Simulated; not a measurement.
# Sb10Be10Na10, a composed functional: a self-consistent calculation at fixed positions

Program: an electronic-structure code (development build), plane waves with its own PAW datasets. The cell is a slab in vacuum. It was generated, and needn't be a real material.

## Input

Lengths are in Å, energies in eV and positions fractional. Keys for the starting density, mixing and convergence are left out.

```yaml
crystal:
  lattice:
    - [9.59692, 0.0, 0.0]
    - [-0.045389, 4.274832, 0.0]
    - [0.0, 0.0, 28.544544]
  atoms:
    - { symbol: Sb, position: [0.242845, 0.07403, 0.059821] }
    - { symbol: Sb, position: [0.275467, 0.55579, 0.192358] }
    - { symbol: Sb, position: [0.261642, 0.088327, 0.324681] }
    - { symbol: Sb, position: [0.242691, 0.59243, 0.456745] }
    - { symbol: Sb, position: [0.274753, 0.058779, 0.582929] }
    - { symbol: Sb, position: [0.730889, 0.538891, 0.023426] }
    - { symbol: Sb, position: [0.747243, 0.990494, 0.149135] }
    - { symbol: Sb, position: [0.756393, 0.627893, 0.279534] }
    - { symbol: Sb, position: [0.744496, 0.051652, 0.41565] }
    - { symbol: Sb, position: [0.737431, 0.533564, 0.540086] }
    - { symbol: Be, position: [0.737863, 0.067396, 0.058531] }
    - { symbol: Be, position: [0.753365, 0.547565, 0.187233] }
    - { symbol: Be, position: [0.733347, 0.103412, 0.321959] }
    - { symbol: Be, position: [0.76813, 0.501908, 0.444939] }
    - { symbol: Be, position: [0.767949, 0.045608, 0.581582] }
    - { symbol: Be, position: [0.222699, 0.612242, 0.016916] }
    - { symbol: Be, position: [0.238342, 0.091925, 0.152876] }
    - { symbol: Be, position: [0.256597, 0.514704, 0.279944] }
    - { symbol: Be, position: [0.284651, 0.119964, 0.415201] }
    - { symbol: Be, position: [0.27098, 0.53227, 0.533589] }
    - { symbol: Na, position: [0.98971, 0.57314, 0.110274] }
    - { symbol: Na, position: [0.966797, 0.078248, 0.240792] }
    - { symbol: Na, position: [0.004715, 0.594947, 0.365647] }
    - { symbol: Na, position: [0.012642, 0.056307, 0.493435] }
    - { symbol: Na, position: [0.0071, 0.564279, 0.619894] }
    - { symbol: Na, position: [0.514587, 0.602757, 0.110669] }
    - { symbol: Na, position: [0.529196, 0.11159, 0.24099] }
    - { symbol: Na, position: [0.482922, 0.531205, 0.37299] }
    - { symbol: Na, position: [0.508736, 0.117889, 0.489929] }
    - { symbol: Na, position: [0.471109, 0.564065, 0.62025] }
kpoints:
  mp_grid: { grid: [2, 4, 1], shift: [0.0, 0.5, 0.0] }
magnetization:
  spin_polarized: false
scf:
  occupations: { method: cold, width: 0.0119 }
  lower_state_search: "off"
hamiltonian:
  pseudopotentials: { kind: paw }
  xc: { exchange: b88, correlation: lda }
basis:
  ecutwfc: 420
```

## Result

- Free energy: -81597.7086 eV per cell, -2719.9236 eV per atom (its zero depends on the PAW datasets)
- Energy extrapolated to zero smearing: -81597.7078 eV per cell
- Valence electrons: 260
- k-points at the start of the run: 4
- Spin: not polarised

Electrons near each atom are the smooth valence density's integral over a sphere (radii in Å: Sb 1.40, Be 1.31, Na 1.40). The spheres may overlap, only waves up to 11 Å⁻¹ are summed, and the values aren't ionic charges.

| Atom | Electrons |
|---|---|
| Sb 1 | 13.20 |
| Sb 2 | 13.29 |
| Sb 3 | 13.31 |
| Sb 4 | 13.39 |
| Sb 5 | 13.22 |
| Sb 6 | 13.20 |
| Sb 7 | 13.34 |
| Sb 8 | 13.30 |
| Sb 9 | 13.38 |
| Sb 10 | 13.23 |
| Be 11 | 1.77 |
| Be 12 | 1.80 |
| Be 13 | 1.63 |
| Be 14 | 1.90 |
| Be 15 | 1.54 |
| Be 16 | 1.42 |
| Be 17 | 1.65 |
| Be 18 | 1.74 |
| Be 19 | 1.68 |
| Be 20 | 1.83 |
| Na 21 | 8.18 |
| Na 22 | 8.20 |
| Na 23 | 8.16 |
| Na 24 | 8.18 |
| Na 25 | 8.14 |
| Na 26 | 8.22 |
| Na 27 | 8.20 |
| Na 28 | 8.21 |
| Na 29 | 8.23 |
| Na 30 | 8.21 |

Long-wave Fourier components of the smooth valence density, as its integral over the cell times exp(-iG·r), in electrons:

| h k l | d, Å | Re | Im |
|---|---|---|---|
| 0 0 1 | 28.544 | -52.4 | -101 |
| 0 0 2 | 14.272 | 33.6 | -39.8 |
| 1 0 0 | 9.596 | -7.24 | 1.75 |
| 0 0 3 | 9.515 | -9.95 | -1.65 |
| 1 0 1 | 9.096 | 9.46 | 12.6 |
| 1 0 -1 | 9.096 | -5.81 | 9.21 |
| 1 0 2 | 7.964 | -5.11 | 3.12 |
| 1 0 -2 | 7.964 | 2.02 | -1.56 |
| 0 0 4 | 7.136 | -6.67 | -27.0 |
| 1 0 3 | 6.757 | 2.61 | -5.22 |
| 1 0 -3 | 6.757 | -0.09 | -1.81 |
| 1 0 4 | 5.726 | -3.29 | 13.3 |
| 1 0 -4 | 5.726 | 4.30 | 14.8 |
| 0 0 5 | 5.709 | 12.1 | -14.2 |

This state isn't known to be the ground state.
